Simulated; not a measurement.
# SmN, PBE +U with spin-orbit coupling: a self-consistent calculation at fixed positions

Program: an electronic-structure code (development build), plane waves with its own PAW datasets. The cell is a known structure type with other elements put in, at an estimated volume. It was generated, and needn't be a real material.

## Input

Lengths are in Å, energies in eV and positions fractional. Keys for the starting density, mixing and convergence are left out.

```yaml
crystal:
  lattice:
    - [0.0, 2.40989662, 2.40989662]
    - [2.40989662, 0.0, 2.40989662]
    - [2.40989662, 2.40989662, 0.0]
  atoms:
    - { symbol: Sm, position: [0.0, 0.0, 0.0] }
    - { symbol: "N", position: [0.5, 0.5, 0.5] }
kpoints:
  mp_grid: { grid: [6, 6, 6], shift: [0.0, 0.0, 0.0] }
magnetization:
  noncollinear: true
  spin_orbit: true
scf:
  occupations: { method: fermi_dirac, width: 0.0995 }
hamiltonian:
  pseudopotentials: { kind: paw_fr }
  xc: pbe
  hubbard:
    projectors: all-electron-ortho-atomic
    sites: [{ species: Sm, l: f, u_eff: 6.01 }]
basis:
  ecutwfc: 420
```

## Result

- Free energy: -8633.5738 eV per cell, -4316.7869 eV per atom (its zero depends on the PAW datasets)
- Energy extrapolated to zero smearing: -8633.5214 eV per cell
- Valence electrons: 21
- k-points at the start of the run: 112 (the crystal's symmetry wasn't imposed)
- Spin: spinor wavefunctions, with every site's spin moment under 0.01 μB

Electrons near each atom are the smooth valence density's integral over a sphere (radii in Å: Sm 1.40, N 1.02). The spheres may overlap, only waves up to 11 Å⁻¹ are summed, and the values aren't ionic charges.

| Atom | Electrons |
|---|---|
| Sm 1 | 13.96 |
| N 2 | 4.90 |

Eigenvalues of the Hubbard occupation matrices (spin and orbital together):

- Sm 1 4f: 0.00 0.00 0.01 0.01 0.01 0.01 0.02 0.02 0.59 0.59 0.99 0.99 0.99 0.99

Long-wave Fourier components of the smooth valence density, as its integral over the cell times exp(-iG·r), in electrons:

| h k l | d, Å | Re | Im |
|---|---|---|---|
| 0 0 1 | 2.783 | 4.74 | 0.00 |
| 0 1 0 | 2.783 | 4.74 | 0.00 |
| 1 0 0 | 2.783 | 4.74 | 0.00 |
| 1 1 1 | 2.783 | 4.72 | 0.00 |
| 0 1 1 | 2.410 | 9.56 | 0.00 |
| 1 0 1 | 2.410 | 9.56 | 0.00 |
| 1 1 0 | 2.410 | 9.56 | 0.00 |
| 0 1 -1 | 1.704 | 5.03 | 0.00 |
| 1 0 -1 | 1.704 | 5.03 | 0.00 |
| 1 1 2 | 1.704 | 5.03 | 0.00 |
| 1 2 1 | 1.704 | 5.03 | 0.00 |
| 1 -1 0 | 1.704 | 5.03 | 0.00 |
| 2 1 1 | 1.704 | 5.03 | 0.00 |
| 0 1 2 | 1.453 | 1.44 | 0.00 |

A later search on this cell and these settings reached a state 2276 meV per atom lower, so the state above isn't the ground state. An open f shell has many self-consistent states, and a run often ends in a higher one.
